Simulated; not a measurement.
# CrO3Sr, PBE: a self-consistent calculation at fixed positions

Program: an electronic-structure code (development build), plane waves with its own PAW datasets. The cell is a known structure type with other elements put in, at an estimated volume. It was generated, and needn't be a real material.

## Input

Lengths are in Å, energies in eV and positions fractional. Keys for the starting density, mixing and convergence are left out.

```yaml
crystal:
  lattice:
    - [3.858852, 0.0, 0.0]
    - [0.0, 3.858852, 0.0]
    - [0.0, 0.0, 3.858852]
  atoms:
    - { symbol: Cr, position: [0.5, 0.5, 0.5] }
    - { symbol: O, position: [0.5, 0.5, 0.0] }
    - { symbol: O, position: [0.0, 0.5, 0.5] }
    - { symbol: O, position: [0.5, 0.0, 0.5] }
    - { symbol: Sr, position: [0.0, 0.0, 0.0] }
kpoints:
  mp_grid: { grid: [5, 5, 5], shift: [0.5, 0.5, 0.5] }
magnetization:
  spin_polarized: false
scf:
  occupations: { method: cold, width: 0.0564 }
  lower_state_search: "off"
hamiltonian:
  pseudopotentials: { kind: paw }
  xc: pbe
basis:
  ecutwfc: 420
```

## Result

- Free energy: -8628.4111 eV per cell, -1725.6822 eV per atom (its zero depends on the PAW datasets)
- Energy extrapolated to zero smearing: -8628.4083 eV per cell
- Valence electrons: 42
- k-points at the start of the run: 10
- Spin: not polarised

Electrons near each atom are the smooth valence density's integral over a sphere (radii in Å: Cr 1.40, O 0.95, Sr 1.40). The spheres may overlap, only waves up to 11 Å⁻¹ are summed, and the values aren't ionic charges.

| Atom | Electrons |
|---|---|
| Cr 1 | 14.53 |
| O 2 | 5.69 |
| O 3 | 5.69 |
| O 4 | 5.69 |
| Sr 5 | 8.06 |

Long-wave Fourier components of the smooth valence density, as its integral over the cell times exp(-iG·r), in electrons:

| h k l | d, Å | Re | Im |
|---|---|---|---|
| 0 0 1 | 3.859 | -9.67 | 0.00 |
| 0 1 0 | 3.859 | -9.67 | 0.00 |
| 1 0 0 | 3.859 | -9.67 | 0.00 |
| 0 1 1 | 2.729 | 8.53 | 0.00 |
| 0 1 -1 | 2.729 | 8.53 | 0.00 |
| 1 0 1 | 2.729 | 8.53 | 0.00 |
| 1 0 -1 | 2.729 | 8.53 | 0.00 |
| 1 1 0 | 2.729 | 8.53 | 0.00 |
| 1 -1 0 | 2.729 | 8.53 | 0.00 |
| 1 1 1 | 2.228 | 6.04 | 0.00 |
| 1 1 -1 | 2.228 | 6.04 | 0.00 |
| 1 -1 1 | 2.228 | 6.04 | 0.00 |
| 1 -1 -1 | 2.228 | 6.04 | 0.00 |
| 0 0 2 | 1.929 | 16.9 | 0.00 |

This state isn't known to be the ground state.
